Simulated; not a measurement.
# P11Zn12Pr4, a composed functional: a self-consistent calculation at fixed positions

Program: an electronic-structure code (development build), plane waves with its own PAW datasets. The cell is a crystal's, with a point defect. It was generated, and needn't be a real material.

## Input

Lengths are in Å, energies in eV and positions fractional. Keys for the starting density, mixing and convergence are left out.

```yaml
crystal:
  lattice:
    - [5.835596, 3.351563, -0.065199]
    - [-2.006161, 3.457154, -0.046619]
    - [1.868837, 3.11202, 19.76745]
  atoms:
    - { symbol: P, position: [0.392316, 0.691512, 0.586064] }
    - { symbol: P, position: [0.854639, 0.221359, 0.599884] }
    - { symbol: P, position: [0.281534, 0.93322, 0.084775] }
    - { symbol: P, position: [0.80208, 0.465995, 0.087011] }
    - { symbol: P, position: [0.189804, 0.558078, 0.907657] }
    - { symbol: P, position: [0.744882, 0.014777, 0.926092] }
    - { symbol: P, position: [0.063897, 0.751232, 0.426745] }
    - { symbol: Zn, position: [0.114423, 0.468073, 0.124988] }
    - { symbol: Zn, position: [0.587415, 0.892283, 0.132473] }
    - { symbol: Zn, position: [0.999131, 0.678594, 0.627366] }
    - { symbol: Zn, position: [0.495954, 0.218936, 0.628293] }
    - { symbol: Zn, position: [0.439488, 0.829655, 0.366692] }
    - { symbol: Zn, position: [0.978168, 0.378008, 0.370214] }
    - { symbol: Zn, position: [0.403307, 0.048053, 0.882811] }
    - { symbol: Zn, position: [0.89972, 0.540684, 0.860338] }
    - { symbol: Zn, position: [0.281515, 0.680842, 0.743798] }
    - { symbol: Zn, position: [0.812424, 0.079107, 0.748992] }
    - { symbol: Zn, position: [0.190146, 0.882506, 0.24408] }
    - { symbol: Zn, position: [0.703543, 0.377813, 0.253292] }
    - { symbol: P, position: [0.016738, 0.32893, 0.261848] }
    - { symbol: P, position: [0.566065, 0.883582, 0.237473] }
    - { symbol: P, position: [0.457649, 0.059911, 0.751444] }
    - { symbol: P, position: [0.954075, 0.610721, 0.756188] }
    - { symbol: Pr, position: [0.969731, 0.938844, 0.003612] }
    - { symbol: Pr, position: [0.514301, 0.535199, 0.989296] }
    - { symbol: Pr, position: [0.243026, 0.255621, 0.496201] }
    - { symbol: Pr, position: [0.750443, 0.747678, 0.493678] }
kpoints:
  mp_grid: { grid: [3, 5, 1], shift: [0.5, 0.5, 0.5] }
magnetization:
  spin_polarized: false
scf:
  occupations: { method: fermi_dirac }
  lower_state_search: "off"
hamiltonian:
  pseudopotentials: { kind: paw }
  xc: { exchange: { rpbe: 0.24, pbe: 0.76 }, correlation: lyp }
basis:
  ecutwfc: 420
```

## Result

- Free energy: -75905.9252 eV per cell, -2811.3306 eV per atom (its zero depends on the PAW datasets)
- Energy extrapolated to zero smearing: -75905.1022 eV per cell
- Valence electrons: 251
- k-points at the start of the run: 8
- Spin: not polarised

Electrons near each atom are the smooth valence density's integral over a sphere (radii in Å: P 1.39, Zn 1.40, Pr 1.40). The spheres may overlap, only waves up to 11 Å⁻¹ are summed, and the values aren't ionic charges.

| Atom | Electrons |
|---|---|
| P 1 | 4.80 |
| P 2 | 4.73 |
| P 3 | 4.77 |
| P 4 | 4.77 |
| P 5 | 4.70 |
| P 6 | 5.03 |
| P 7 | 5.19 |
| Zn 8 | 11.47 |
| Zn 9 | 11.64 |
| Zn 10 | 11.42 |
| Zn 11 | 11.56 |
| Zn 12 | 11.03 |
| Zn 13 | 11.68 |
| Zn 14 | 11.31 |
| Zn 15 | 11.70 |
| Zn 16 | 11.81 |
| Zn 17 | 11.62 |
| Zn 18 | 11.42 |
| Zn 19 | 11.71 |
| P 20 | 5.01 |
| P 21 | 4.98 |
| P 22 | 4.95 |
| P 23 | 5.23 |
| Pr 24 | 10.78 |
| Pr 25 | 10.57 |
| Pr 26 | 10.49 |
| Pr 27 | 10.66 |

Long-wave Fourier components of the smooth valence density, as its integral over the cell times exp(-iG·r), in electrons:

| h k l | d, Å | Re | Im |
|---|---|---|---|
| 0 0 1 | 19.817 | 4.42 | 2.40 |
| 0 0 2 | 9.908 | -6.53 | -3.66 |
| 1 0 0 | 6.655 | 7.98 | -0.83 |
| 1 0 1 | 6.613 | -6.28 | 4.24 |
| 0 0 3 | 6.606 | 1.56 | 3.98 |
| 1 0 -1 | 6.043 | -1.80 | 4.20 |
| 1 0 2 | 5.950 | -0.53 | 4.38 |
| 1 0 -2 | 5.179 | -2.21 | -4.98 |
| 1 0 3 | 5.082 | -5.66 | -8.73 |
| 0 0 4 | 4.954 | -2.82 | 2.73 |
| 1 0 -3 | 4.374 | 3.09 | 10.7 |
| 1 0 4 | 4.292 | 6.12 | 1.54 |
| 0 1 0 | 3.985 | -2.10 | 17.8 |
| 0 1 1 | 3.967 | 4.88 | 8.17 |

This state isn't known to be the ground state.
